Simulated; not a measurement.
# Be3C2, r2SCAN: a self-consistent calculation at fixed positions

Program: an electronic-structure code (development build), plane waves with its own PAW datasets. The cell is a crystal's, with a point defect. It was generated, and needn't be a real material.

## Input

Lengths are in Å, energies in eV and positions fractional. Keys for the starting density, mixing and convergence are left out.

```yaml
crystal:
  lattice:
    - [-2.191278, -0.010451, 2.104579]
    - [2.160462, 0.016923, 2.073762]
    - [0.027374, 4.298644, 0.006472]
  atoms:
    - { symbol: Be, position: [0.508103, 0.007659, 0.774073] }
    - { symbol: Be, position: [0.997221, 0.506529, 0.767935] }
    - { symbol: Be, position: [0.501255, 0.995726, 0.249083] }
    - { symbol: C, position: [0.996751, 0.015804, 0.012232] }
    - { symbol: C, position: [0.520139, 0.510669, 0.469647] }
kpoints:
  mp_grid: { grid: [6, 6, 4], shift: [0.0, 0.0, 0.0] }
magnetization:
  spin_polarized: false
scf:
  occupations: { method: fermi_dirac, width: 0.1039 }
  lower_state_search: "off"
hamiltonian:
  pseudopotentials: { kind: paw }
  xc: r2scan
basis:
  ecutwfc: 500
```

## Result

- Free energy: -780.7935 eV per cell, -156.1587 eV per atom (its zero depends on the PAW datasets)
- Energy extrapolated to zero smearing: -780.7642 eV per cell
- Valence electrons: 14
- k-points at the start of the run: 76
- Spin: not polarised

Electrons near each atom are the smooth valence density's integral over a sphere (radii in Å: Be 1.31, C 1.06). The spheres may overlap, only waves up to 11 Å⁻¹ are summed, and the values aren't ionic charges.

| Atom | Electrons |
|---|---|
| Be 1 | 3.08 |
| Be 2 | 2.90 |
| Be 3 | 3.18 |
| C 4 | 3.97 |
| C 5 | 3.78 |

Long-wave Fourier components of the smooth valence density, as its integral over the cell times exp(-iG·r), in electrons:

| h k l | d, Å | Re | Im |
|---|---|---|---|
| 0 0 1 | 4.298 | 0.40 | 0.19 |
| 1 0 0 | 3.036 | -0.56 | 0.43 |
| 0 1 0 | 2.992 | 0.66 | -0.07 |
| 1 0 -1 | 2.487 | 3.75 | -0.76 |
| 1 0 1 | 2.472 | 3.70 | 0.36 |
| 0 1 1 | 2.469 | 3.71 | -0.39 |
| 0 1 -1 | 2.443 | 3.54 | -0.26 |
| 1 -1 0 | 2.176 | 2.37 | 0.11 |
| 0 0 2 | 2.149 | 2.23 | 0.47 |
| 1 1 0 | 2.089 | 2.26 | -0.36 |
| 1 -1 -1 | 1.951 | -0.02 | 0.55 |
| 1 -1 1 | 1.931 | 0.03 | -0.13 |
| 1 1 1 | 1.881 | -0.02 | -0.14 |
| 1 1 -1 | 1.877 | 0.06 | 0.40 |

This state isn't known to be the ground state.
